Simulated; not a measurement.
# NaScO2, PBE: a self-consistent calculation at fixed positions

Program: an electronic-structure code (development build), plane waves with its own PAW datasets. The cell is strained, with displaced atoms. It was generated, and needn't be a real material.

## Input

Lengths are in Å, energies in eV and positions fractional. Keys for the starting density, mixing and convergence are left out.

```yaml
crystal:
  lattice:
    - [3.141214, -0.014925, -0.034766]
    - [-1.583533, 2.68699, 0.006448]
    - [-0.050937, -1.807978, 5.211616]
  atoms:
    - { symbol: Na, position: [0.503758, 0.942498, 0.466358] }
    - { symbol: Sc, position: [0.969287, 0.077885, 0.977886] }
    - { symbol: O, position: [0.24791, 0.544276, 0.794609] }
    - { symbol: O, position: [0.747817, 0.471042, 0.233065] }
kpoints:
  mp_grid: { grid: [7, 7, 4], shift: [0.0, 0.0, 0.0] }
magnetization:
  spin_polarized: false
scf:
  occupations: { method: fermi_dirac }
  lower_state_search: "off"
hamiltonian:
  pseudopotentials: { kind: paw }
  xc: pbe
basis:
  ecutwfc: 420
```

## Result

- Free energy: -4762.6480 eV per cell, -1190.6620 eV per atom (its zero depends on the PAW datasets)
- Energy extrapolated to zero smearing: -4762.6480 eV per cell
- Valence electrons: 32
- k-points at the start of the run: 99
- Spin: not polarised

Electrons near each atom are the smooth valence density's integral over a sphere (radii in Å: Na 1.40, Sc 1.40, O 0.95). The spheres may overlap, only waves up to 11 Å⁻¹ are summed, and the values aren't ionic charges.

| Atom | Electrons |
|---|---|
| Na 1 | 8.75 |
| Sc 2 | 10.48 |
| O 3 | 5.81 |
| O 4 | 5.73 |

Long-wave Fourier components of the smooth valence density, as the integral over the cell of the density times exp(-iG·r), in electrons:

| h k l | d, Å | Re | Im |
|---|---|---|---|
| 0 0 1 | 5.203 | 3.08 | -0.71 |
| 1 -1 0 | 2.688 | -3.38 | 5.92 |
| 1 0 0 | 2.648 | -0.75 | 1.24 |
| 0 1 -1 | 2.644 | -1.37 | -4.26 |
| 0 0 2 | 2.602 | 3.62 | 5.44 |
| 1 0 -1 | 2.569 | 3.61 | -1.95 |
| 1 -1 1 | 2.557 | 1.76 | 3.18 |
| 0 1 0 | 2.528 | 2.78 | -0.01 |
| 1 -1 -1 | 2.248 | 15.3 | 0.17 |
| 0 1 -2 | 2.218 | 16.0 | -2.70 |
| 1 0 1 | 2.195 | 16.8 | 2.06 |
| 1 0 -2 | 2.066 | -3.05 | 1.56 |
| 1 -1 2 | 2.036 | -3.98 | 3.38 |
| 0 1 1 | 2.025 | -3.14 | -4.03 |

This state isn't known to be the ground state.
